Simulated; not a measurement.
# O4TbBi2I, a composed functional: a self-consistent calculation at fixed positions

Program: an electronic-structure code (development build), plane waves with its own PAW datasets. The cell is a slab in vacuum. It was generated, and needn't be a real material.

## Input

Lengths are in Å, energies in eV and positions fractional. Keys for the starting density, mixing and convergence are left out.

```yaml
crystal:
  lattice:
    - [4.01227, 0.0, 0.0]
    - [0.081414, 9.789159, 0.0]
    - [0.0, 0.0, 11.115907]
  atoms:
    - { symbol: O, position: [0.000213, 0.859501, 0.083671] }
    - { symbol: O, position: [0.492548, 0.849687, 0.271655] }
    - { symbol: O, position: [0.00315, 0.142635, 0.084443] }
    - { symbol: O, position: [0.498766, 0.145042, 0.272034] }
    - { symbol: Tb, position: [0.997571, 0.990043, 0.271806] }
    - { symbol: Bi, position: [0.508968, 0.734211, 0.090623] }
    - { symbol: Bi, position: [0.509441, 0.259818, 0.085711] }
    - { symbol: I, position: [0.00098, 0.498492, 0.276915] }
kpoints:
  mp_grid: { grid: [5, 2, 1], shift: [0.5, 0.0, 0.0] }
magnetization:
  spin_polarized: true
scf:
  occupations: { method: methfessel_paxton, width: 0.282 }
hamiltonian:
  pseudopotentials: { kind: paw }
  xc: { exchange: r2scan, correlation: pbesol }
basis:
  ecutwfc: 500
```

## Result

- Free energy: -44637.1772 eV per cell, -5579.6471 eV per atom (its zero depends on the PAW datasets)
- Energy extrapolated to zero smearing: -44637.1785 eV per cell
- Valence electrons: 90
- k-points at the start of the run: 6
- Spin: collinear
- Total spin moment of the cell: about 6.0 μB

Electrons near each atom are the smooth valence density's integral over a sphere (radii in Å: O 0.95, Tb 1.40, Bi 1.40, I 1.40). The spheres may overlap, only waves up to 11 Å⁻¹ are summed, and the values aren't ionic charges. The spin moments are the program's own, from other spheres that don't overlap.

| Atom | Electrons | Spin moment, μB |
|---|---|---|
| O 1 | 5.57 | -0.01 |
| O 2 | 5.60 | 0.01 |
| O 3 | 5.58 | -0.01 |
| O 4 | 5.55 | 0.01 |
| Tb 5 | 16.47 | 5.90 |
| Bi 6 | 12.49 | 0.00 |
| Bi 7 | 12.50 | 0.00 |
| I 8 | 15.04 | 0.00 |

Long-wave Fourier components of the smooth valence density, as its integral over the cell times exp(-iG·r), in electrons:

| h k l | d, Å | Re | Im |
|---|---|---|---|
| 0 0 1 | 11.116 | 27.3 | -66.7 |
| 0 1 0 | 9.789 | 13.9 | 0.94 |
| 0 1 1 | 7.346 | 5.48 | -11.3 |
| 0 1 -1 | 7.346 | 2.94 | 10.5 |
| 0 0 2 | 5.558 | -23.7 | -19.0 |
| 0 2 0 | 4.895 | 1.03 | 1.20 |
| 0 1 2 | 4.833 | -5.30 | -4.63 |
| 0 1 -2 | 4.833 | -5.31 | 1.62 |
| 0 2 1 | 4.480 | -21.9 | -12.7 |
| 0 2 -1 | 4.480 | -24.8 | 11.1 |
| 1 0 0 | 4.012 | 6.29 | 0.87 |
| 1 0 1 | 3.774 | -9.03 | -9.01 |
| 1 0 -1 | 3.774 | -9.77 | 10.7 |
| 1 1 0 | 3.723 | 3.24 | 0.55 |

This state isn't known to be the ground state. An open f shell has many self-consistent states, and a run often ends in a higher one.
